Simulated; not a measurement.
# Te2Dy6Fe, PBE: a self-consistent calculation at fixed positions

Program: an electronic-structure code (development build), plane waves with its own PAW datasets. The cell is strained, with displaced atoms. It was generated, and needn't be a real material.

## Input

Lengths are in Å, energies in eV and positions fractional. Keys for the starting density, mixing and convergence are left out.

```yaml
crystal:
  lattice:
    - [8.248607, 0.023524, 0.005951]
    - [-4.103932, 7.10333, -0.002269]
    - [0.002898, 0.000397, 4.079827]
  atoms:
    - { symbol: Te, position: [0.330663, 0.664636, 0.999182] }
    - { symbol: Te, position: [0.631838, 0.328402, 0.016771] }
    - { symbol: Dy, position: [0.615009, 0.996805, 0.522155] }
    - { symbol: Dy, position: [0.394689, 0.388966, 0.504528] }
    - { symbol: Dy, position: [0.98673, 0.568559, 0.586231] }
    - { symbol: Fe, position: [0.003768, 0.008991, 0.511241] }
    - { symbol: Dy, position: [0.215262, 0.004723, 0.038942] }
    - { symbol: Dy, position: [0.789315, 0.791372, 0.028405] }
    - { symbol: Dy, position: [0.033209, 0.234784, 0.011184] }
kpoints:
  mp_grid: { grid: [3, 3, 5], shift: [0.0, 0.0, 0.5] }
magnetization:
  spin_polarized: false
scf:
  occupations: { method: fermi_dirac, width: 0.0689 }
  lower_state_search: "off"
hamiltonian:
  pseudopotentials: { kind: paw }
  xc: pbe
basis:
  ecutwfc: 420
```

## Result

- Free energy: -82055.3157 eV per cell, -9117.2573 eV per atom (its zero depends on the PAW datasets)
- Energy extrapolated to zero smearing: -82054.0025 eV per cell
- Valence electrons: 168
- k-points at the start of the run: 23
- Spin: not polarised

Electrons near each atom are the smooth valence density's integral over a sphere (radii in Å: Te 1.40, Dy 1.40, Fe 1.40). The spheres may overlap, only waves up to 11 Å⁻¹ are summed, and the values aren't ionic charges.

| Atom | Electrons |
|---|---|
| Te 1 | 14.23 |
| Te 2 | 14.26 |
| Dy 3 | 17.89 |
| Dy 4 | 17.98 |
| Dy 5 | 17.89 |
| Fe 6 | 15.84 |
| Dy 7 | 18.11 |
| Dy 8 | 18.07 |
| Dy 9 | 18.14 |

Long-wave Fourier components of the smooth valence density, as the integral over the cell of the density times exp(-iG·r), in electrons:

| h k l | d, Å | Re | Im |
|---|---|---|---|
| 1 0 0 | 7.154 | 14.7 | -3.88 |
| 1 -1 0 | 7.119 | 20.2 | 1.99 |
| 0 1 0 | 7.115 | 13.3 | -5.96 |
| 2 -1 0 | 4.124 | 10.1 | -6.38 |
| 1 1 0 | 4.122 | 1.59 | 9.47 |
| 1 -2 0 | 4.102 | 17.6 | 12.7 |
| 0 0 1 | 4.080 | 11.7 | 2.72 |
| 2 0 0 | 3.577 | 12.8 | -5.19 |
| 2 -2 0 | 3.559 | 11.4 | -3.16 |
| 0 2 0 | 3.558 | 15.1 | 5.35 |
| 1 0 1 | 3.546 | 2.87 | -0.88 |
| 1 0 -1 | 3.542 | 6.59 | -10.4 |
| 1 -1 1 | 3.541 | 5.52 | -13.7 |
| 0 1 1 | 3.539 | 0.88 | -4.50 |

This state isn't known to be the ground state. Spin polarisation was switched off, and a magnetic state may lie much lower.
